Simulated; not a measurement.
# LiRhTe6, PBE: a self-consistent calculation at fixed positions

Program: an electronic-structure code (development build), plane waves with its own PAW datasets. The cell is a known structure type with other elements put in, at an estimated volume. It was generated, and needn't be a real material.

## Input

Lengths are in Å, energies in eV and positions fractional. Keys for the starting density, mixing and convergence are left out.

```yaml
crystal:
  lattice:
    - [3.462493, 5.997208, 0.0]
    - [-3.462493, 5.997208, 0.0]
    - [0.0, -3.998139, 6.23447]
  atoms:
    - { symbol: Li, position: [0.5, 0.5, 0.5] }
    - { symbol: Rh, position: [0.0, 0.0, 0.0] }
    - { symbol: Te, position: [0.2352, 0.8902, 0.7615] }
    - { symbol: Te, position: [0.6361, 0.2352, 0.7615] }
    - { symbol: Te, position: [0.8902, 0.6361, 0.7615] }
    - { symbol: Te, position: [0.7648, 0.1098, 0.2385] }
    - { symbol: Te, position: [0.3639, 0.7648, 0.2385] }
    - { symbol: Te, position: [0.1098, 0.3639, 0.2385] }
kpoints:
  mp_grid: { grid: [3, 3, 3], shift: [0.0, 0.0, 0.5] }
magnetization:
  spin_polarized: false
scf:
  occupations: { method: cold, width: 0.0902 }
  lower_state_search: "off"
hamiltonian:
  pseudopotentials: { kind: paw }
  xc: pbe
basis:
  ecutwfc: 420
```

## Result

- Free energy: -48485.9493 eV per cell, -6060.7437 eV per atom (its zero depends on the PAW datasets)
- Energy extrapolated to zero smearing: -48485.9498 eV per cell
- Valence electrons: 116
- k-points at the start of the run: 6
- Spin: not polarised

Electrons near each atom are the smooth valence density's integral over a sphere (radii in Å: Li 1.40, Rh 1.40, Te 1.40). The spheres may overlap, only waves up to 11 Å⁻¹ are summed, and the values aren't ionic charges.

| Atom | Electrons |
|---|---|
| Li 1 | 2.78 |
| Rh 2 | 16.66 |
| Te 3 | 13.96 |
| Te 4 | 13.96 |
| Te 5 | 13.96 |
| Te 6 | 13.96 |
| Te 7 | 13.96 |
| Te 8 | 13.96 |

Long-wave Fourier components of the smooth valence density, as its integral over the cell times exp(-iG·r), in electrons:

| h k l | d, Å | Re | Im |
|---|---|---|---|
| 0 0 1 | 6.234 | 18.6 | 0.00 |
| 0 1 0 | 5.711 | 17.9 | 0.00 |
| 1 1 -1 | 5.711 | 17.9 | 0.00 |
| 1 0 0 | 5.711 | 17.9 | 0.00 |
| 0 1 -1 | 5.048 | 27.0 | 0.00 |
| 1 1 0 | 5.048 | 27.0 | 0.00 |
| 1 0 -1 | 5.048 | 27.0 | 0.00 |
| 0 1 1 | 3.688 | 6.15 | 0.00 |
| 1 1 -2 | 3.688 | 6.15 | 0.00 |
| 1 0 1 | 3.688 | 6.15 | 0.00 |
| 1 2 -1 | 3.462 | -15.3 | 0.00 |
| 2 1 -1 | 3.462 | -15.3 | 0.00 |
| 1 -1 0 | 3.462 | -15.3 | 0.00 |
| 0 1 -2 | 3.174 | 6.41 | 0.00 |

This state isn't known to be the ground state.
